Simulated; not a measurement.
# Au4Sr2Si4, PBE: a self-consistent calculation at fixed positions

Program: an electronic-structure code (development build), plane waves with its own PAW datasets. The cell is strained, with displaced atoms. It was generated, and needn't be a real material.

## Input

Lengths are in Å, energies in eV and positions fractional. Keys for the starting density, mixing and convergence are left out.

```yaml
crystal:
  lattice:
    - [-2.242149, 2.213367, 5.165187]
    - [4.468619, 0.004014, -0.008486]
    - [2.250176, 6.557129, -5.12597]
  atoms:
    - { symbol: Au, position: [0.169368, 0.29587, 0.58233] }
    - { symbol: Au, position: [0.631665, 0.31181, 0.141367] }
    - { symbol: Au, position: [0.378596, 0.736469, 0.860452] }
    - { symbol: Au, position: [0.824311, 0.627808, 0.343063] }
    - { symbol: Sr, position: [0.984721, 0.9651, 0.971153] }
    - { symbol: Sr, position: [0.486381, 0.003336, 0.504458] }
    - { symbol: Si, position: [0.022208, 0.392473, 0.282218] }
    - { symbol: Si, position: [0.566056, 0.36894, 0.818498] }
    - { symbol: Si, position: [0.430641, 0.641233, 0.181847] }
    - { symbol: Si, position: [0.021553, 0.678337, 0.702748] }
kpoints:
  mp_grid: { grid: [4, 5, 3], shift: [0.0, 0.5, 0.0] }
magnetization:
  spin_polarized: false
scf:
  occupations: { method: fermi_dirac }
  lower_state_search: "off"
hamiltonian:
  pseudopotentials: { kind: paw }
  xc: pbe
basis:
  ecutwfc: 420
```

## Result

- Free energy: -62228.4071 eV per cell, -6222.8407 eV per atom (its zero depends on the PAW datasets)
- Energy extrapolated to zero smearing: -62228.3477 eV per cell
- Valence electrons: 112
- k-points at the start of the run: 31
- Spin: not polarised

Electrons near each atom are the smooth valence density's integral over a sphere (radii in Å: Au 1.40, Sr 1.40, Si 1.40). The spheres may overlap, only waves up to 11 Å⁻¹ are summed, and the values aren't ionic charges.

| Atom | Electrons |
|---|---|
| Au 1 | 18.04 |
| Au 2 | 18.47 |
| Au 3 | 18.26 |
| Au 4 | 18.49 |
| Sr 5 | 8.10 |
| Sr 6 | 8.10 |
| Si 7 | 4.23 |
| Si 8 | 3.37 |
| Si 9 | 3.57 |
| Si 10 | 3.73 |

Long-wave Fourier components of the smooth valence density, as its integral over the cell times exp(-iG·r), in electrons:

| h k l | d, Å | Re | Im |
|---|---|---|---|
| 0 0 1 | 8.044 | -1.69 | -4.36 |
| 1 0 0 | 5.431 | -7.06 | 0.27 |
| 1 0 -1 | 5.151 | -47.8 | 7.72 |
| 1 -1 -1 | 4.105 | 20.8 | -2.63 |
| 0 1 0 | 4.094 | -13.6 | -0.57 |
| 1 0 1 | 4.048 | 18.5 | 3.94 |
| 0 0 2 | 4.022 | 2.10 | 2.44 |
| 0 1 1 | 3.913 | -2.19 | 19.4 |
| 1 -1 0 | 3.912 | -1.59 | -6.57 |
| 1 0 -2 | 3.717 | 7.10 | -12.2 |
| 1 -1 -2 | 3.446 | 7.34 | 13.2 |
| 0 1 -1 | 3.432 | 9.53 | -2.72 |
| 0 1 2 | 3.133 | -24.8 | -8.74 |
| 1 -1 1 | 3.127 | -33.2 | -2.01 |

This state isn't known to be the ground state.
